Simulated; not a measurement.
# Rh4Sr2, PBE with spin-orbit coupling: a self-consistent calculation at fixed positions

Program: an electronic-structure code (development build), plane waves with its own PAW datasets. The cell is strained, with displaced atoms. It was generated, and needn't be a real material.

## Input

Lengths are in Å, energies in eV and positions fractional. Keys for the starting density, mixing and convergence are left out.

```yaml
crystal:
  lattice:
    - [-0.000323, 3.742636, 3.746246]
    - [3.750147, 0.0032, 3.742723]
    - [3.74937, 3.738336, 0.003977]
  atoms:
    - { symbol: Rh, position: [0.638076, 0.631994, 0.611485], spin: 1, spin_axis: [0.70815, 0.70606, 0.00075] }
    - { symbol: Rh, position: [0.133816, 0.677024, 0.638864], spin: 1, spin_axis: [0.70815, 0.70606, 0.00075] }
    - { symbol: Rh, position: [0.600602, 0.619444, 0.15651], spin: 1, spin_axis: [0.70815, 0.70606, 0.00075] }
    - { symbol: Rh, position: [0.581298, 0.146313, 0.631639], spin: 1, spin_axis: [0.70815, 0.70606, 0.00075] }
    - { symbol: Sr, position: [0.99107, 0.024067, 0.982601] }
    - { symbol: Sr, position: [0.23827, 0.235383, 0.229992] }
kpoints:
  mp_grid: { grid: [4, 4, 4], shift: [0.0, 0.0, 0.0] }
magnetization:
  noncollinear: true
  spin_orbit: true
scf:
  occupations: { method: fermi_dirac, width: 0.0246 }
hamiltonian:
  pseudopotentials: { kind: paw_fr }
  xc: pbe
basis:
  ecutwfc: 420
```

## Result

- Free energy: -32708.5965 eV per cell, -5451.4327 eV per atom (its zero depends on the PAW datasets)
- Energy extrapolated to zero smearing: -32708.5881 eV per cell
- Valence electrons: 88
- k-points at the start of the run: 64
- Spin: spinor wavefunctions, with every site's spin moment under 0.01 μB

Electrons near each atom are the smooth valence density's integral over a sphere (radii in Å: Rh 1.40, Sr 1.40). The spheres may overlap, only waves up to 11 Å⁻¹ are summed, and the values aren't ionic charges.

| Atom | Electrons |
|---|---|
| Rh 1 | 16.42 |
| Rh 2 | 16.48 |
| Rh 3 | 16.45 |
| Rh 4 | 16.44 |
| Sr 5 | 8.33 |
| Sr 6 | 8.36 |

Long-wave Fourier components of the smooth valence density, as its integral over the cell times exp(-iG·r), in electrons:

| h k l | d, Å | Re | Im |
|---|---|---|---|
| 1 0 0 | 4.326 | -15.3 | 8.55 |
| 1 1 1 | 4.326 | -16.4 | -8.47 |
| 0 1 0 | 4.321 | -9.60 | 12.9 |
| 0 0 1 | 4.319 | -13.2 | 11.9 |
| 0 1 1 | 3.750 | -0.17 | -0.81 |
| 1 1 0 | 3.743 | 3.74 | -2.22 |
| 1 0 1 | 3.739 | 5.30 | -0.01 |
| 1 2 1 | 2.649 | 4.56 | -4.49 |
| 1 0 -1 | 2.649 | 7.67 | -2.62 |
| 1 -1 0 | 2.648 | 8.65 | -4.86 |
| 2 1 1 | 2.648 | 8.04 | 12.5 |
| 1 1 2 | 2.647 | 6.11 | -0.84 |
| 0 1 -1 | 2.642 | 7.46 | -5.95 |
| 1 -1 -1 | 2.261 | 6.71 | 20.2 |

This state isn't known to be the ground state.
